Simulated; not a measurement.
# CoPb2O6, PBE +U: a self-consistent calculation at fixed positions

Program: an electronic-structure code (development build), plane waves with its own PAW datasets. The cell is a known structure type with other elements put in, then strained and with its atoms displaced. It was generated, and needn't be a real material.

## Input

Lengths are in Å, energies in eV and positions fractional. Keys for the starting density, mixing and convergence are left out.

```yaml
crystal:
  lattice:
    - [-0.014749, 3.92184, -0.002561]
    - [5.191867, -1.980378, 0.004076]
    - [2.722751, -0.005734, -6.876664]
  atoms:
    - { symbol: Co, position: [0.960482, 0.98552, 0.994555], spin: 3.0 }
    - { symbol: Pb, position: [0.804726, 0.65797, 0.620922], spin: 0.0 }
    - { symbol: Pb, position: [0.221572, 0.387249, 0.368685], spin: 0.0 }
    - { symbol: O, position: [0.716465, 0.3472, 0.840531], spin: 0.0 }
    - { symbol: O, position: [0.365844, 0.729996, 0.083609], spin: 0.0 }
    - { symbol: O, position: [0.955638, 0.986421, 0.671952], spin: 0.0 }
    - { symbol: O, position: [0.076662, 0.066185, 0.268567], spin: 0.0 }
    - { symbol: O, position: [0.749545, 0.363375, 0.450626], spin: 0.0 }
    - { symbol: O, position: [0.326365, 0.637414, 0.542952], spin: 0.0 }
kpoints:
  mp_grid: { grid: [5, 4, 3], shift: [0.5, 0.0, 0.5] }
magnetization:
  spin_polarized: true
scf:
  occupations: { method: gaussian, width: 0.1467 }
hamiltonian:
  pseudopotentials: { kind: paw }
  xc: pbe
  hubbard:
    projectors: all-electron-ortho-atomic
    sites: [{ species: Co, l: d, u_eff: 4.96 }]
    double_counting: amf
basis:
  ecutwfc: 420
```

## Result

- Free energy: -32330.2859 eV per cell, -3592.2540 eV per atom (its zero depends on the PAW datasets)
- Energy extrapolated to zero smearing: -32330.2359 eV per cell
- Valence electrons: 81
- k-points at the start of the run: 31
- Spin: collinear
- Total spin moment of the cell: about -1.0 μB

Electrons near each atom are the smooth valence density's integral over a sphere (radii in Å: Co 1.39, Pb 1.40, O 0.95). The spheres may overlap, only waves up to 11 Å⁻¹ are summed, and the values aren't ionic charges. The spin moments are the program's own, from other spheres that don't overlap.

| Atom | Electrons | Spin moment, μB |
|---|---|---|
| Co 1 | 15.56 | 0.85 |
| Pb 2 | 12.94 | -0.02 |
| Pb 3 | 12.45 | -0.01 |
| O 4 | 5.60 | -0.39 |
| O 5 | 5.44 | -0.41 |
| O 6 | 5.63 | -0.26 |
| O 7 | 5.49 | -0.43 |
| O 8 | 5.72 | -0.12 |
| O 9 | 5.77 | -0.08 |

Eigenvalues of the Hubbard occupation matrices (spin up; spin down):

- Co 1 3d: 0.06 0.98 0.99 0.99 0.99; 0.06 0.07 1.00 1.00 1.00

Long-wave Fourier components of the smooth valence density, as its integral over the cell times exp(-iG·r), in electrons:

| h k l | d, Å | Re | Im |
|---|---|---|---|
| 0 0 1 | 6.878 | -7.45 | 1.10 |
| 0 1 1 | 4.880 | 15.9 | 1.91 |
| 0 1 0 | 4.821 | 0.47 | 2.47 |
| 1 -1 0 | 3.642 | 20.4 | 4.77 |
| 1 0 0 | 3.623 | 19.8 | 3.69 |
| 0 1 2 | 3.466 | 26.8 | 1.79 |
| 0 0 2 | 3.439 | 13.9 | -1.52 |
| 1 -1 -1 | 3.419 | -6.91 | 1.88 |
| 1 0 1 | 3.408 | -12.2 | 3.03 |
| 0 1 -1 | 3.404 | 29.1 | 1.79 |
| 1 -1 1 | 3.050 | 14.7 | 1.12 |
| 1 0 -1 | 3.036 | 22.2 | 0.41 |
| 1 -1 -2 | 2.692 | 2.60 | 8.34 |
| 1 0 2 | 2.688 | 6.23 | 1.75 |

This state isn't known to be the ground state.
